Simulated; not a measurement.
# Ge4N4O2, a composed functional: a self-consistent calculation at fixed positions

Program: an electronic-structure code (development build), plane waves with its own PAW datasets. The cell matches entry 1001306 of the Crystallography Open Database, at 0.993 times its volume per atom.

## Input

Lengths are in Å, energies in eV and positions fractional. Keys for the starting density, mixing and convergence are left out.

```yaml
crystal:
  lattice:
    - [4.64803019, 2.8695363, 0.0]
    - [4.64803019, -2.8695363, 0.0]
    - [0.0, 0.0, -5.0935267]
  atoms:
    - { symbol: Ge, position: [0.321, 0.027, 0.659] }
    - { symbol: Ge, position: [0.679, 0.973, 0.159] }
    - { symbol: Ge, position: [0.973, 0.679, 0.659] }
    - { symbol: Ge, position: [0.027, 0.321, 0.159] }
    - { symbol: "N", position: [0.342, 0.066, 0.319] }
    - { symbol: "N", position: [0.658, 0.934, 0.819] }
    - { symbol: "N", position: [0.934, 0.658, 0.319] }
    - { symbol: "N", position: [0.066, 0.342, 0.819] }
    - { symbol: O, position: [0.259, 0.741, 0.77] }
    - { symbol: O, position: [0.741, 0.259, 0.27] }
kpoints:
  mp_grid: { grid: [4, 4, 4], shift: [0.5, 0.5, 0.0] }
magnetization:
  spin_polarized: false
scf:
  occupations: { method: fermi_dirac }
  lower_state_search: "off"
hamiltonian:
  pseudopotentials: { kind: paw }
  xc: { exchange: r2scan, correlation: pbesol }
basis:
  ecutwfc: 500
```

## Result

- Free energy: -19918.4042 eV per cell, -1991.8404 eV per atom (its zero depends on the PAW datasets)
- Energy extrapolated to zero smearing: -19918.4042 eV per cell
- Valence electrons: 88
- k-points at the start of the run: 18
- Spin: not polarised

Electrons near each atom are the smooth valence density's integral over a sphere (radii in Å: Ge 1.40, N 1.02, O 0.95). The spheres may overlap, only waves up to 11 Å⁻¹ are summed, and the values aren't ionic charges.

| Atom | Electrons |
|---|---|
| Ge 1 | 14.44 |
| Ge 2 | 14.44 |
| Ge 3 | 14.44 |
| Ge 4 | 14.44 |
| N 5 | 5.25 |
| N 6 | 5.25 |
| N 7 | 5.25 |
| N 8 | 5.25 |
| O 9 | 5.77 |
| O 10 | 5.77 |

Long-wave Fourier components of the smooth valence density, as its integral over the cell times exp(-iG·r), in electrons:

| h k l | d, Å | Re | Im |
|---|---|---|---|
| 0 1 0 | 4.883 | 15.4 | 0.00 |
| 1 0 0 | 4.883 | 15.4 | 0.00 |
| 1 1 0 | 4.648 | -30.1 | 0.00 |
| 0 1 1 | 3.525 | -19.2 | -8.31 |
| 0 1 -1 | 3.525 | 19.2 | -8.31 |
| 1 0 1 | 3.525 | 19.2 | 8.31 |
| 1 0 -1 | 3.525 | -19.2 | 8.31 |
| 1 -1 0 | 2.869 | -21.1 | 0.00 |
| 1 2 0 | 2.727 | -28.5 | 0.00 |
| 2 1 0 | 2.727 | -28.5 | 0.00 |
| 0 0 2 | 2.547 | -30.2 | -20.1 |
| 1 -1 1 | 2.500 | 16.2 | 23.1 |
| 1 -1 -1 | 2.500 | -16.2 | 23.1 |
| 0 2 0 | 2.442 | -0.89 | 0.00 |

This state isn't known to be the ground state.
